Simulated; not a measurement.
# F8Cl2B4Pr2, r2SCAN: a self-consistent calculation at fixed positions

Program: an electronic-structure code (development build), plane waves with its own PAW datasets. The cell is a known structure type with other elements put in, then strained and with its atoms displaced. It was generated, and needn't be a real material.

## Input

Lengths are in Å, energies in eV and positions fractional. Keys for the starting density, mixing and convergence are left out.

```yaml
crystal:
  lattice:
    - [4.42772, 0.006962, -0.001813]
    - [2.144933, 6.594485, -0.0086]
    - [0.121188, 1.145073, 8.433717]
  atoms:
    - { symbol: F, position: [0.523075, 0.628344, 0.186955] }
    - { symbol: F, position: [0.470624, 0.368588, 0.818997] }
    - { symbol: Cl, position: [0.843785, 0.80057, 0.45497] }
    - { symbol: Cl, position: [0.14818, 0.207734, 0.543277] }
    - { symbol: B, position: [0.850734, 0.644502, 0.150882] }
    - { symbol: B, position: [0.156122, 0.3566, 0.85644] }
    - { symbol: F, position: [0.089843, 0.463903, 0.175645] }
    - { symbol: F, position: [0.911438, 0.532814, 0.822018] }
    - { symbol: F, position: [0.621785, 0.239686, 0.209734] }
    - { symbol: F, position: [0.362854, 0.766485, 0.794991] }
    - { symbol: F, position: [0.824068, 0.84618, 0.080475] }
    - { symbol: F, position: [0.167869, 0.146404, 0.925285] }
    - { symbol: B, position: [0.43821, 0.436035, 0.200835] }
    - { symbol: B, position: [0.570787, 0.556628, 0.804668] }
    - { symbol: Pr, position: [0.206122, 0.037479, 0.217342] }
    - { symbol: Pr, position: [0.804295, 0.963596, 0.784401] }
kpoints:
  mp_grid: { grid: [4, 3, 2], shift: [0.0, 0.0, 0.0] }
magnetization:
  spin_polarized: false
scf:
  occupations: { method: fermi_dirac }
  lower_state_search: standard
hamiltonian:
  pseudopotentials: { kind: paw }
  xc: r2scan
basis:
  ecutwfc: 500
```

## Result

- Free energy: -23157.4872 eV per cell, -1447.3430 eV per atom (its zero depends on the PAW datasets)
- Energy extrapolated to zero smearing: -23156.9794 eV per cell
- Valence electrons: 108
- k-points at the start of the run: 14
- Spin: not polarised

Electrons near each atom are the smooth valence density's integral over a sphere (radii in Å: F 0.96, Cl 1.28, B 1.15, Pr 1.40). The spheres may overlap, only waves up to 11 Å⁻¹ are summed, and the values aren't ionic charges.

| Atom | Electrons |
|---|---|
| F 1 | 6.88 |
| F 2 | 6.91 |
| Cl 3 | 6.19 |
| Cl 4 | 6.19 |
| B 5 | 4.79 |
| B 6 | 4.77 |
| F 7 | 6.95 |
| F 8 | 6.96 |
| F 9 | 6.89 |
| F 10 | 6.83 |
| F 11 | 6.85 |
| F 12 | 6.81 |
| B 13 | 4.62 |
| B 14 | 4.21 |
| Pr 15 | 10.43 |
| Pr 16 | 10.43 |

Long-wave Fourier components of the smooth valence density, as its integral over the cell times exp(-iG·r), in electrons:

| h k l | d, Å | Re | Im |
|---|---|---|---|
| 0 0 1 | 8.435 | 23.9 | -0.51 |
| 0 1 0 | 6.532 | 3.15 | -0.30 |
| 0 1 1 | 5.534 | -5.88 | 0.23 |
| 0 1 -1 | 4.860 | -2.73 | -0.23 |
| 0 0 2 | 4.218 | -28.7 | 0.69 |
| 1 0 0 | 4.207 | 4.92 | -0.54 |
| 1 1 0 | 4.179 | -7.69 | 0.09 |
| 1 1 1 | 3.833 | -2.42 | 0.77 |
| 1 0 -1 | 3.808 | 0.09 | -1.55 |
| 0 1 2 | 3.780 | 8.98 | -0.03 |
| 1 0 1 | 3.723 | -2.83 | 0.54 |
| 1 1 -1 | 3.662 | 1.49 | -0.91 |
| 0 1 -2 | 3.346 | 5.26 | -0.55 |
| 0 2 0 | 3.266 | 1.25 | 0.80 |

This state isn't known to be the ground state.
